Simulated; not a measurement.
# F4, PBE: a self-consistent calculation at fixed positions

Program: an electronic-structure code (development build), plane waves with its own PAW datasets. The cell is a known structure type with other elements put in, at an estimated volume. It was generated, and needn't be a real material.

## Input

Lengths are in Å, energies in eV and positions fractional. Keys for the starting density, mixing and convergence are left out.

```yaml
crystal:
  lattice:
    - [1.258931, 2.18053, 0.0]
    - [-1.258931, 2.18053, 0.0]
    - [0.0, 0.0, 8.153695]
  atoms:
    - { symbol: F, position: [0.0, 0.0, 0.0] }
    - { symbol: F, position: [0.0, 0.0, 0.5] }
    - { symbol: F, position: [0.33333, 0.33334, 0.75] }
    - { symbol: F, position: [0.66666, 0.66667, 0.25] }
kpoints:
  mp_grid: { grid: [8, 8, 3], shift: [0.0, 0.0, 0.5] }
magnetization:
  spin_polarized: false
scf:
  occupations: { method: methfessel_paxton, width: 0.0232 }
  lower_state_search: "off"
hamiltonian:
  pseudopotentials: { kind: paw }
  xc: pbe
basis:
  ecutwfc: 420
```

## Result

- Free energy: -3217.9326 eV per cell, -804.4831 eV per atom (its zero depends on the PAW datasets)
- Energy extrapolated to zero smearing: -3217.9320 eV per cell
- Valence electrons: 28
- k-points at the start of the run: 20
- Spin: not polarised

Electrons near each atom are the smooth valence density's integral over a sphere (radii in Å: F 0.96). The spheres may overlap, only waves up to 11 Å⁻¹ are summed, and the values aren't ionic charges.

| Atom | Electrons |
|---|---|
| F 1 | 6.26 |
| F 2 | 6.26 |
| F 3 | 6.25 |
| F 4 | 6.25 |

Long-wave Fourier components of the smooth valence density, as its integral over the cell times exp(-iG·r), in electrons:

| h k l | d, Å | Re | Im |
|---|---|---|---|
| 0 1 0 | 2.180 | 4.18 | 0.00 |
| 1 1 0 | 2.180 | 4.18 | 0.00 |
| 1 0 0 | 2.180 | 4.18 | 0.00 |
| 0 1 1 | 2.107 | 6.99 | 0.00 |
| 0 1 -1 | 2.107 | -6.99 | 0.00 |
| 1 0 1 | 2.107 | 6.99 | 0.00 |
| 1 0 -1 | 2.107 | -6.99 | 0.00 |
| 1 1 1 | 2.107 | -6.99 | 0.00 |
| 1 1 -1 | 2.107 | 6.99 | 0.00 |
| 0 0 4 | 2.038 | 15.6 | 0.00 |
| 0 1 2 | 1.923 | 11.0 | 0.00 |
| 0 1 -2 | 1.923 | 11.0 | 0.00 |
| 1 0 2 | 1.923 | 11.0 | 0.00 |
| 1 0 -2 | 1.923 | 11.0 | 0.00 |

This state isn't known to be the ground state.
